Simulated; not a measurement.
# S6Tl4Sn2, a composed functional: a self-consistent calculation at fixed positions

Program: an electronic-structure code (development build), plane waves with its own PAW datasets. The cell is disordered. It was generated, and needn't be a real material.

## Input

Lengths are in Å, energies in eV and positions fractional. Keys for the starting density, mixing and convergence are left out.

```yaml
crystal:
  lattice:
    - [5.84684, -0.616841, 1.469707]
    - [-0.34893, 7.7456, -1.160113]
    - [-0.239528, 0.226128, 7.839664]
  atoms:
    - { symbol: S, position: [0.931784, 0.097595, 0.3589] }
    - { symbol: S, position: [0.345141, 0.284026, 0.736792] }
    - { symbol: Tl, position: [0.115403, 0.60611, 0.847775] }
    - { symbol: Tl, position: [0.014542, 0.938714, 0.669] }
    - { symbol: Tl, position: [0.320866, 0.664534, 0.227814] }
    - { symbol: Tl, position: [0.278031, 0.018252, 0.017248] }
    - { symbol: Sn, position: [0.616744, 0.607542, 0.544451] }
    - { symbol: Sn, position: [0.82564, 0.386797, 0.183879] }
    - { symbol: S, position: [0.775971, 0.261715, 0.808816] }
    - { symbol: S, position: [0.407128, 0.146939, 0.376828] }
    - { symbol: S, position: [0.53711, 0.981029, 0.62871] }
    - { symbol: S, position: [0.744799, 0.94058, 0.066746] }
kpoints:
  mp_grid: { grid: [3, 3, 3], shift: [0.0, 0.0, 0.5] }
magnetization:
  spin_polarized: false
scf:
  occupations: { method: fermi_dirac, width: 0.0148 }
  lower_state_search: "off"
hamiltonian:
  pseudopotentials: { kind: paw }
  xc: { exchange: r2scan, correlation: pbe }
basis:
  ecutwfc: 500
```

## Result

- Free energy: -63332.4870 eV per cell, -5277.7073 eV per atom (its zero depends on the PAW datasets)
- Energy extrapolated to zero smearing: -63332.4836 eV per cell
- Valence electrons: 116
- k-points at the start of the run: 14
- Spin: not polarised

Electrons near each atom are the smooth valence density's integral over a sphere (radii in Å: S 1.32, Tl 1.40, Sn 1.40). The spheres may overlap, only waves up to 11 Å⁻¹ are summed, and the values aren't ionic charges.

| Atom | Electrons |
|---|---|
| S 1 | 4.96 |
| S 2 | 5.02 |
| Tl 3 | 11.17 |
| Tl 4 | 11.15 |
| Tl 5 | 11.12 |
| Tl 6 | 11.15 |
| Sn 7 | 11.92 |
| Sn 8 | 11.89 |
| S 9 | 4.99 |
| S 10 | 4.96 |
| S 11 | 5.03 |
| S 12 | 5.03 |

Long-wave Fourier components of the smooth valence density, as its integral over the cell times exp(-iG·r), in electrons:

| h k l | d, Å | Re | Im |
|---|---|---|---|
| 0 1 0 | 7.686 | 4.27 | 4.50 |
| 0 0 1 | 7.645 | 2.68 | 3.01 |
| 1 0 0 | 5.850 | 2.40 | -3.80 |
| 0 1 -1 | 5.662 | 5.83 | -10.4 |
| 0 1 1 | 5.207 | -2.51 | 2.81 |
| 1 0 1 | 5.151 | 14.2 | -4.70 |
| 1 -1 0 | 5.059 | -7.53 | -6.56 |
| 1 -1 1 | 4.730 | -15.9 | 8.64 |
| 1 1 0 | 4.334 | 13.4 | -9.73 |
| 1 0 -1 | 4.265 | 6.33 | -17.4 |
| 1 1 1 | 3.936 | -19.7 | -2.45 |
| 1 -1 -1 | 3.844 | -29.3 | -14.1 |
| 0 2 0 | 3.843 | 15.5 | -12.9 |
| 0 0 2 | 3.822 | -10.1 | -12.9 |

This state isn't known to be the ground state.
